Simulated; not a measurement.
# Sr4Bi8, r2SCAN: a self-consistent calculation at fixed positions

Program: an electronic-structure code (development build), plane waves with its own PAW datasets. The cell is a known structure type with other elements put in, at an estimated volume. It was generated, and needn't be a real material.

## Input

Lengths are in Å, energies in eV and positions fractional. Keys for the starting density, mixing and convergence are left out.

```yaml
crystal:
  lattice:
    - [11.431037, 0.0, 0.0]
    - [0.0, 4.56203, 0.0]
    - [0.0, 0.0, 7.773995]
  atoms:
    - { symbol: Sr, position: [0.17, 0.25, 0.13] }
    - { symbol: Sr, position: [0.33, 0.75, 0.63] }
    - { symbol: Sr, position: [0.67, 0.25, 0.37] }
    - { symbol: Sr, position: [0.83, 0.75, 0.87] }
    - { symbol: Bi, position: [0.392, 0.25, 0.377] }
    - { symbol: Bi, position: [0.108, 0.75, 0.877] }
    - { symbol: Bi, position: [0.892, 0.25, 0.123] }
    - { symbol: Bi, position: [0.608, 0.75, 0.623] }
    - { symbol: Bi, position: [0.38, 0.25, 0.883] }
    - { symbol: Bi, position: [0.12, 0.75, 0.383] }
    - { symbol: Bi, position: [0.88, 0.25, 0.617] }
    - { symbol: Bi, position: [0.62, 0.75, 0.117] }
kpoints:
  mp_grid: { grid: [2, 4, 3], shift: [0.5, 0.5, 0.5] }
magnetization:
  spin_polarized: false
scf:
  occupations: { method: fermi_dirac, width: 0.0401 }
  lower_state_search: "off"
hamiltonian:
  pseudopotentials: { kind: paw }
  xc: r2scan
basis:
  ecutwfc: 500
```

## Result

- Free energy: -113507.0849 eV per cell, -9458.9237 eV per atom (its zero depends on the PAW datasets)
- Energy extrapolated to zero smearing: -113507.0635 eV per cell
- Valence electrons: 160
- k-points at the start of the run: 4
- Spin: not polarised

Electrons near each atom are the smooth valence density's integral over a sphere (radii in Å: Sr 1.40, Bi 1.40). The spheres may overlap, only waves up to 11 Å⁻¹ are summed, and the values aren't ionic charges.

| Atom | Electrons |
|---|---|
| Sr 1 | 8.24 |
| Sr 2 | 8.24 |
| Sr 3 | 8.24 |
| Sr 4 | 8.24 |
| Bi 5 | 12.89 |
| Bi 6 | 12.89 |
| Bi 7 | 12.89 |
| Bi 8 | 12.89 |
| Bi 9 | 12.86 |
| Bi 10 | 12.86 |
| Bi 11 | 12.86 |
| Bi 12 | 12.86 |

Long-wave Fourier components of the smooth valence density, as its integral over the cell times exp(-iG·r), in electrons:

| h k l | d, Å | Re | Im |
|---|---|---|---|
| 1 0 1 | 6.428 | 11.5 | 0.00 |
| 1 0 -1 | 6.428 | 11.5 | 0.00 |
| 2 0 0 | 5.715 | -2.97 | 0.00 |
| 2 0 1 | 4.605 | -16.1 | 0.00 |
| 2 0 -1 | 4.605 | 16.1 | 0.00 |
| 0 1 1 | 3.935 | -18.7 | 0.00 |
| 0 1 -1 | 3.935 | 18.7 | 0.00 |
| 0 0 2 | 3.887 | 3.53 | 0.00 |
| 1 1 1 | 3.720 | -16.0 | 0.00 |
| 1 1 -1 | 3.720 | -16.0 | 0.00 |
| 1 -1 1 | 3.720 | 16.0 | 0.00 |
| 1 -1 -1 | 3.720 | 16.0 | 0.00 |
| 1 0 2 | 3.680 | 30.1 | 0.00 |
| 1 0 -2 | 3.680 | -30.1 | 0.00 |

This state isn't known to be the ground state.
